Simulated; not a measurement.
# Cs2F6Pb2Be, PBE: a self-consistent calculation at fixed positions

Program: an electronic-structure code (development build), plane waves with its own PAW datasets. The cell is a crystal's, with a point defect. It was generated, and needn't be a real material.

## Input

Lengths are in Å, energies in eV and positions fractional. Keys for the starting density, mixing and convergence are left out.

```yaml
crystal:
  lattice:
    - [9.567242, -0.16286, -0.248164]
    - [-0.08143, 4.812952, -0.057785]
    - [-0.124082, -0.057785, 4.956191]
  atoms:
    - { symbol: Cs, position: [0.252956, 0.503398, 0.509019] }
    - { symbol: Cs, position: [0.736089, 0.497006, 0.48467] }
    - { symbol: F, position: [0.263356, 0.007053, 0.013433] }
    - { symbol: F, position: [0.741641, 0.005134, 0.995851] }
    - { symbol: F, position: [0.995809, 0.471241, 0.000739] }
    - { symbol: F, position: [0.505015, 0.482606, 0.003666] }
    - { symbol: F, position: [0.990999, 4.4e-05, 0.51262] }
    - { symbol: F, position: [0.496664, 0.990315, 0.486096] }
    - { symbol: Pb, position: [0.995299, 0.975621, 0.004237] }
    - { symbol: Pb, position: [0.502805, 0.980787, 0.989562] }
    - { symbol: Be, position: [0.406908, 0.63503, 0.992151] }
kpoints:
  mp_grid: { grid: [2, 4, 4], shift: [0.0, 0.0, 0.5] }
magnetization:
  spin_polarized: false
scf:
  occupations: { method: cold, width: 0.1377 }
hamiltonian:
  pseudopotentials: { kind: paw }
  xc: pbe
total_charge: 2
basis:
  ecutwfc: 420
```

## Result

- Free energy: -40110.4391 eV per cell, -3646.4036 eV per atom (its zero depends on the PAW datasets)
- Energy extrapolated to zero smearing: -40110.4380 eV per cell
- Valence electrons: 88
- k-points at the start of the run: 16
- Spin: not polarised

Electrons near each atom are the smooth valence density's integral over a sphere (radii in Å: Cs 1.40, F 0.96, Pb 1.40, Be 1.31). The spheres may overlap, only waves up to 11 Å⁻¹ are summed, and the values aren't ionic charges.

| Atom | Electrons |
|---|---|
| Cs 1 | 6.60 |
| Cs 2 | 6.63 |
| F 3 | 6.62 |
| F 4 | 6.62 |
| F 5 | 6.61 |
| F 6 | 6.87 |
| F 7 | 6.61 |
| F 8 | 6.62 |
| Pb 9 | 11.67 |
| Pb 10 | 12.00 |
| Be 11 | 5.65 |

Long-wave Fourier components of the smooth valence density, as its integral over the cell times exp(-iG·r), in electrons:

| h k l | d, Å | Re | Im |
|---|---|---|---|
| 1 0 0 | 9.554 | -2.86 | 0.48 |
| 0 0 1 | 4.950 | 23.4 | -0.36 |
| 0 1 0 | 4.810 | 22.1 | 1.78 |
| 2 0 0 | 4.777 | 23.1 | 1.78 |
| 1 0 -1 | 4.491 | -1.02 | -0.18 |
| 1 -1 0 | 4.357 | -0.49 | 1.70 |
| 1 0 1 | 4.306 | -0.79 | 0.40 |
| 1 1 0 | 4.237 | 0.53 | -0.72 |
| 2 0 -1 | 3.530 | 13.5 | 0.14 |
| 0 1 -1 | 3.494 | 12.6 | 0.22 |
| 2 -1 0 | 3.450 | 13.0 | 0.01 |
| 0 1 1 | 3.407 | 11.9 | 0.60 |
| 2 0 1 | 3.352 | 12.4 | 1.26 |
| 2 1 0 | 3.332 | 11.4 | 3.45 |

This state isn't known to be the ground state.
